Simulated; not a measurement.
# BAu3La, PBE0: a self-consistent calculation at fixed positions

Program: an electronic-structure code (development build), plane waves with its own PAW datasets. The cell is a known structure type with other elements put in, then strained and with its atoms displaced. It was generated, and needn't be a real material.

## Input

Lengths are in Å, energies in eV and positions fractional. Keys for the starting density, mixing and convergence are left out.

```yaml
crystal:
  lattice:
    - [4.311241, 0.125005, -0.031584]
    - [0.125005, 4.423859, -0.070391]
    - [-0.031584, -0.070391, 4.593922]
  atoms:
    - { symbol: B, position: [0.496863, 0.474613, 0.475388] }
    - { symbol: Au, position: [0.992805, 0.586776, 0.489244] }
    - { symbol: Au, position: [0.470147, 0.021021, 0.48102] }
    - { symbol: Au, position: [0.574878, 0.50631, 0.998057] }
    - { symbol: La, position: [0.98515, 0.974131, 0.000802] }
kpoints:
  mp_grid: { grid: [3, 3, 3], shift: [0, 0, 0] }
magnetization:
  spin_polarized: false
scf:
  occupations: { method: fermi_dirac }
hamiltonian:
  pseudopotentials: { kind: paw }
  xc: pbe0
basis:
  ecutwfc: 420
```

## Result

The hybrid ran on the mesh above. Its free energy and density were then corrected to a 4×4×4 mesh, by adding the change that a PBE run showed between the two meshes.

- Free energy: -45857.8640 eV per cell, -9171.5728 eV per atom (its zero depends on the PAW datasets)
- Valence electrons: 71
- k-points at the start of the run: 14
- Spin: not polarised

Electrons near each atom are the smooth valence density's integral over a sphere (radii in Å: B 1.15, Au 1.40, La 1.40). The spheres may overlap, only waves up to 11 Å⁻¹ are summed, and the values aren't ionic charges.

| Atom | Electrons |
|---|---|
| B 1 | 3.06 |
| Au 2 | 18.17 |
| Au 3 | 18.16 |
| Au 4 | 18.08 |
| La 5 | 8.31 |

Long-wave Fourier components of the smooth valence density, as its integral over the cell times exp(-iG·r), in electrons:

| h k l | d, Å | Re | Im |
|---|---|---|---|
| 0 0 1 | 4.592 | -10.5 | -3.04 |
| 0 1 0 | 4.417 | -8.55 | 7.15 |
| 1 0 0 | 4.306 | -8.64 | 5.21 |
| 0 1 -1 | 3.233 | -8.46 | -2.62 |
| 1 1 0 | 3.175 | -6.69 | 0.67 |
| 1 0 -1 | 3.161 | -5.13 | 7.08 |
| 0 1 1 | 3.136 | -8.02 | -3.96 |
| 1 0 1 | 3.121 | -5.73 | 8.38 |
| 1 -1 0 | 2.999 | -4.94 | -15.7 |
| 1 1 -1 | 2.651 | 29.9 | -10.7 |
| 1 1 1 | 2.574 | 29.6 | -6.97 |
| 1 -1 1 | 2.525 | 27.4 | 5.98 |
| 1 -1 -1 | 2.498 | 28.4 | 2.73 |
| 0 0 2 | 2.296 | 28.6 | 3.62 |

This state isn't known to be the ground state.
